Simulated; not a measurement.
# Cu2Sc2O4, a composed functional: a self-consistent calculation at fixed positions

Program: an electronic-structure code (development build), plane waves with its own PAW datasets. The cell is a known structure type with other elements put in, then strained and with its atoms displaced. It was generated, and needn't be a real material.

## Input

Lengths are in Å, energies in eV and positions fractional. Keys for the starting density, mixing and convergence are left out.

```yaml
crystal:
  lattice:
    - [1.500754, 2.585427, -0.022327]
    - [-1.590258, 2.637102, -0.008786]
    - [-0.05162, -0.068477, 12.253383]
  atoms:
    - { symbol: Cu, position: [0.346682, 0.32439, 0.251183] }
    - { symbol: Cu, position: [0.655312, 0.693573, 0.743968] }
    - { symbol: Sc, position: [0.980128, 0.996005, 0.996214] }
    - { symbol: Sc, position: [0.999118, 0.99289, 0.496102] }
    - { symbol: O, position: [0.318361, 0.330361, 0.085564] }
    - { symbol: O, position: [0.701543, 0.649667, 0.588349] }
    - { symbol: O, position: [0.279805, 0.373498, 0.420093] }
    - { symbol: O, position: [0.665075, 0.660294, 0.920346] }
kpoints:
  mp_grid: { grid: [7, 7, 2], shift: [0.5, 0.5, 0.5] }
magnetization:
  spin_polarized: false
scf:
  occupations: { method: fermi_dirac }
  lower_state_search: "off"
hamiltonian:
  pseudopotentials: { kind: paw }
  xc:
    exchange: { pbe: { weight: 1.0, kappa: 1.065, mu: 0.2413 } }
    correlation: pbesol
basis:
  ecutwfc: 420
```

## Result

- Free energy: -19873.4783 eV per cell, -2484.1848 eV per atom (its zero depends on the PAW datasets)
- Energy extrapolated to zero smearing: -19873.4782 eV per cell
- Valence electrons: 84
- k-points at the start of the run: 49
- Spin: not polarised

Electrons near each atom are the smooth valence density's integral over a sphere (radii in Å: Cu 1.40, Sc 1.40, O 0.95). The spheres may overlap, only waves up to 11 Å⁻¹ are summed, and the values aren't ionic charges.

| Atom | Electrons |
|---|---|
| Cu 1 | 18.30 |
| Cu 2 | 18.40 |
| Sc 3 | 10.57 |
| Sc 4 | 10.54 |
| O 5 | 5.76 |
| O 6 | 5.77 |
| O 7 | 5.83 |
| O 8 | 5.82 |

Long-wave Fourier components of the smooth valence density, as its integral over the cell times exp(-iG·r), in electrons:

| h k l | d, Å | Re | Im |
|---|---|---|---|
| 0 0 1 | 12.252 | -0.77 | 0.06 |
| 0 0 2 | 6.126 | -5.26 | -0.75 |
| 0 0 3 | 4.084 | 2.51 | 0.07 |
| 0 0 4 | 3.063 | 32.9 | 3.86 |
| 0 1 0 | 2.699 | -9.22 | 1.30 |
| 0 1 1 | 2.637 | -30.4 | 0.71 |
| 0 1 -1 | 2.635 | 32.8 | -2.26 |
| 1 0 0 | 2.620 | -9.97 | 0.51 |
| 1 1 0 | 2.610 | -12.3 | 1.73 |
| 1 0 -1 | 2.569 | 28.4 | 0.71 |
| 1 1 -1 | 2.559 | -28.6 | 1.57 |
| 1 0 1 | 2.555 | -30.8 | 0.18 |
| 1 1 1 | 2.547 | 29.9 | -0.90 |
| 0 1 2 | 2.472 | 17.0 | 0.28 |

This state isn't known to be the ground state.
